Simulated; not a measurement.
# TlBiSe2, r2SCAN: a self-consistent calculation at fixed positions

Program: an electronic-structure code (development build), plane waves with its own PAW datasets. The cell is a known structure type with other elements put in, then strained and with its atoms displaced. It was generated, and needn't be a real material.

## Input

Lengths are in Å, energies in eV and positions fractional. Keys for the starting density, mixing and convergence are left out.

```yaml
crystal:
  lattice:
    - [2.117498, 3.772298, -0.162908]
    - [-2.244648, 3.845708, -0.076889]
    - [-0.110425, -2.785277, 7.181295]
  atoms:
    - { symbol: Tl, position: [0.506213, 0.526379, 0.518073] }
    - { symbol: Bi, position: [0.064339, 0.958828, 0.975406] }
    - { symbol: Se, position: [0.222436, 0.275452, 0.75228] }
    - { symbol: Se, position: [0.755182, 0.70961, 0.238103] }
kpoints:
  mp_grid: { grid: [5, 5, 3], shift: [0.0, 0.0, 0.5] }
magnetization:
  spin_polarized: false
scf:
  occupations: { method: fermi_dirac }
  lower_state_search: "off"
hamiltonian:
  pseudopotentials: { kind: paw }
  xc: r2scan
basis:
  ecutwfc: 500
```

## Result

- Free energy: -34827.3941 eV per cell, -8706.8485 eV per atom (its zero depends on the PAW datasets)
- Energy extrapolated to zero smearing: -34827.3903 eV per cell
- Valence electrons: 60
- k-points at the start of the run: 38
- Spin: not polarised

Electrons near each atom are the smooth valence density's integral over a sphere (radii in Å: Tl 1.40, Bi 1.40, Se 1.40). The spheres may overlap, only waves up to 11 Å⁻¹ are summed, and the values aren't ionic charges.

| Atom | Electrons |
|---|---|
| Tl 1 | 11.24 |
| Bi 2 | 12.60 |
| Se 3 | 15.03 |
| Se 4 | 14.92 |

Long-wave Fourier components of the smooth valence density, as the integral over the cell of the density times exp(-iG·r), in electrons:

| h k l | d, Å | Re | Im |
|---|---|---|---|
| 0 0 1 | 7.085 | 2.87 | 3.25 |
| 1 1 -1 | 3.786 | 2.18 | -1.92 |
| 0 1 0 | 3.781 | -4.19 | 3.59 |
| 1 0 0 | 3.625 | 2.80 | -3.12 |
| 0 1 -1 | 3.607 | -6.54 | 0.13 |
| 1 0 -1 | 3.593 | -7.93 | -5.22 |
| 0 0 2 | 3.543 | -7.32 | -0.49 |
| 1 1 0 | 3.505 | -6.76 | -5.71 |
| 1 1 -2 | 3.195 | 37.5 | -2.19 |
| 0 1 1 | 3.118 | 36.0 | 2.92 |
| 1 0 1 | 2.954 | 35.6 | -0.70 |
| 1 0 -2 | 2.903 | -4.94 | -6.28 |
| 0 1 -2 | 2.844 | 3.30 | -0.83 |
| 1 1 1 | 2.744 | -1.88 | 1.56 |

This state isn't known to be the ground state.
